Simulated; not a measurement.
# NiAg2O2, a composed functional: a self-consistent calculation at fixed positions

Program: an electronic-structure code (development build), plane waves with its own PAW datasets. The cell is strained, with displaced atoms. It was generated, and needn't be a real material.

## Input

Lengths are in Å, energies in eV and positions fractional. Keys for the starting density, mixing and convergence are left out.

```yaml
crystal:
  lattice:
    - [2.825184, -0.020062, -0.007177]
    - [-1.429967, 2.514076, 0.001351]
    - [-1.438076, 0.837623, 8.18069]
  atoms:
    - { symbol: Ni, position: [0.007744, 0.02049, 0.008937], spin: 2.0 }
    - { symbol: Ag, position: [0.171443, 0.773579, 0.628879], spin: 0.0 }
    - { symbol: Ag, position: [0.77898, 0.167772, 0.372134], spin: 0.0 }
    - { symbol: O, position: [0.405024, 0.606518, 0.13918], spin: 0.0 }
    - { symbol: O, position: [0.726138, 0.416463, 0.871431], spin: 0.0 }
kpoints:
  mp_grid: { grid: [7, 7, 3], shift: [0, 0, 0] }
magnetization:
  spin_polarized: true
scf:
  occupations: { method: fermi_dirac }
hamiltonian:
  pseudopotentials: { kind: paw }
  xc:
    exchange: pbe
    correlation: pbe
    exx: { coeff: 0.374, omega: 0.237 }
basis:
  ecutwfc: 420
```

## Result

- Free energy: -22159.3027 eV per cell, -4431.8605 eV per atom (its zero depends on the PAW datasets)
- Energy extrapolated to zero smearing: -22159.2923 eV per cell
- Valence electrons: 68
- k-points at the start of the run: 74
- Spin: collinear
- Total spin moment of the cell: about 1.1 μB

Electrons near each atom are the smooth valence density's integral over a sphere (radii in Å: Ni 1.38, Ag 1.40, O 0.95). The spheres may overlap, only waves up to 11 Å⁻¹ are summed, and the values aren't ionic charges. The spin moments are the program's own, from other spheres that don't overlap.

| Atom | Electrons | Spin moment, μB |
|---|---|---|
| Ni 1 | 18.28 | 1.20 |
| Ag 2 | 18.16 | 0.01 |
| Ag 3 | 18.16 | 0.01 |
| O 4 | 5.72 | -0.05 |
| O 5 | 5.68 | -0.15 |

Long-wave Fourier components of the smooth valence density, as the integral over the cell of the density times exp(-iG·r), in electrons:

| h k l | d, Å | Re | Im |
|---|---|---|---|
| 0 0 1 | 8.178 | 0.15 | -1.14 |
| 0 0 2 | 4.089 | 12.7 | -1.60 |
| 0 0 3 | 2.726 | 23.2 | -1.63 |
| 0 1 0 | 2.491 | 12.6 | 0.20 |
| 1 -1 -1 | 2.464 | 8.35 | 3.38 |
| 0 1 1 | 2.452 | -8.23 | -5.58 |
| 1 0 0 | 2.433 | 15.2 | 2.11 |
| 1 -1 0 | 2.425 | -4.87 | 1.51 |
| 1 0 -1 | 2.401 | -5.03 | -3.71 |
| 0 1 -1 | 2.320 | 13.6 | 1.12 |
| 1 -1 -2 | 2.298 | 17.5 | 3.86 |
| 1 0 1 | 2.268 | 13.9 | 3.14 |
| 0 1 2 | 2.229 | 33.2 | -0.11 |
| 1 -1 1 | 2.207 | 34.8 | -2.14 |

This state isn't known to be the ground state.
